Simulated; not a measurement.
# Se4SnCdRu2, HSE06: a self-consistent calculation at fixed positions

Program: an electronic-structure code (development build), plane waves with its own PAW datasets. The cell is a known structure type with other elements put in, at an estimated volume. It was generated, and needn't be a real material.

## Input

Lengths are in Å, energies in eV and positions fractional. Keys for the starting density, mixing and convergence are left out.

```yaml
crystal:
  lattice:
    - [0.0, 5.833931, 0.0]
    - [5.833931, 0.0, 0.0]
    - [2.916965, 2.916965, -5.702176]
  atoms:
    - { symbol: Se, position: [0.39975, 0.39975, 0.7247] }
    - { symbol: Se, position: [0.60025, 0.12445, 0.2753] }
    - { symbol: Se, position: [0.87555, 0.87555, 0.7247] }
    - { symbol: Se, position: [0.12445, 0.60025, 0.2753] }
    - { symbol: Sn, position: [0.5, 0.5, 0.0] }
    - { symbol: Cd, position: [0.0, 0.0, 0.0] }
    - { symbol: Ru, position: [0.75, 0.25, 0.5] }
    - { symbol: Ru, position: [0.25, 0.75, 0.5] }
kpoints:
  mp_grid: { grid: [2, 2, 2], shift: [0, 0, 0] }
magnetization:
  spin_polarized: false
scf:
  occupations: { method: cold, width: 0.0686 }
hamiltonian:
  pseudopotentials: { kind: paw }
  xc: hse06
basis:
  ecutwfc: 420
```

## Result

The hybrid ran on the mesh above. Its free energy and density were then corrected to a 4×4×3 mesh, by adding the change that a PBE run showed between the two meshes.

- Free energy: -47928.4527 eV per cell, -5991.0566 eV per atom (its zero depends on the PAW datasets)
- Valence electrons: 130
- k-points at the start of the run: 4
- Spin: not polarised

Electrons near each atom are the smooth valence density's integral over a sphere (radii in Å: Se 1.40, Sn 1.40, Cd 1.40, Ru 1.40). The spheres may overlap, only waves up to 11 Å⁻¹ are summed, and the values aren't ionic charges.

| Atom | Electrons |
|---|---|
| Se 1 | 15.25 |
| Se 2 | 15.25 |
| Se 3 | 15.25 |
| Se 4 | 15.25 |
| Sn 5 | 12.43 |
| Cd 6 | 18.73 |
| Ru 7 | 15.22 |
| Ru 8 | 15.22 |

Long-wave Fourier components of the smooth valence density, as its integral over the cell times exp(-iG·r), in electrons:

| h k l | d, Å | Re | Im |
|---|---|---|---|
| 0 0 1 | 5.702 | -7.31 | 0.00 |
| 0 1 0 | 5.194 | 3.22 | 0.00 |
| 1 0 0 | 5.194 | 3.22 | 0.00 |
| 0 1 1 | 5.194 | 3.22 | 0.00 |
| 1 0 1 | 5.194 | 3.22 | 0.00 |
| 1 1 1 | 4.125 | 2.02 | 0.01 |
| 1 -1 0 | 4.125 | 2.02 | 0.00 |
| 1 1 0 | 3.342 | 44.3 | 45.5 |
| 1 1 2 | 3.342 | 44.3 | -45.5 |
| 1 -1 1 | 3.342 | 44.3 | 45.5 |
| 1 -1 -1 | 3.342 | 44.3 | -45.5 |
| 0 1 -1 | 3.185 | 8.41 | 0.00 |
| 1 0 -1 | 3.185 | 8.41 | 0.00 |
| 0 1 2 | 3.185 | 8.42 | 0.00 |

This state isn't known to be the ground state.
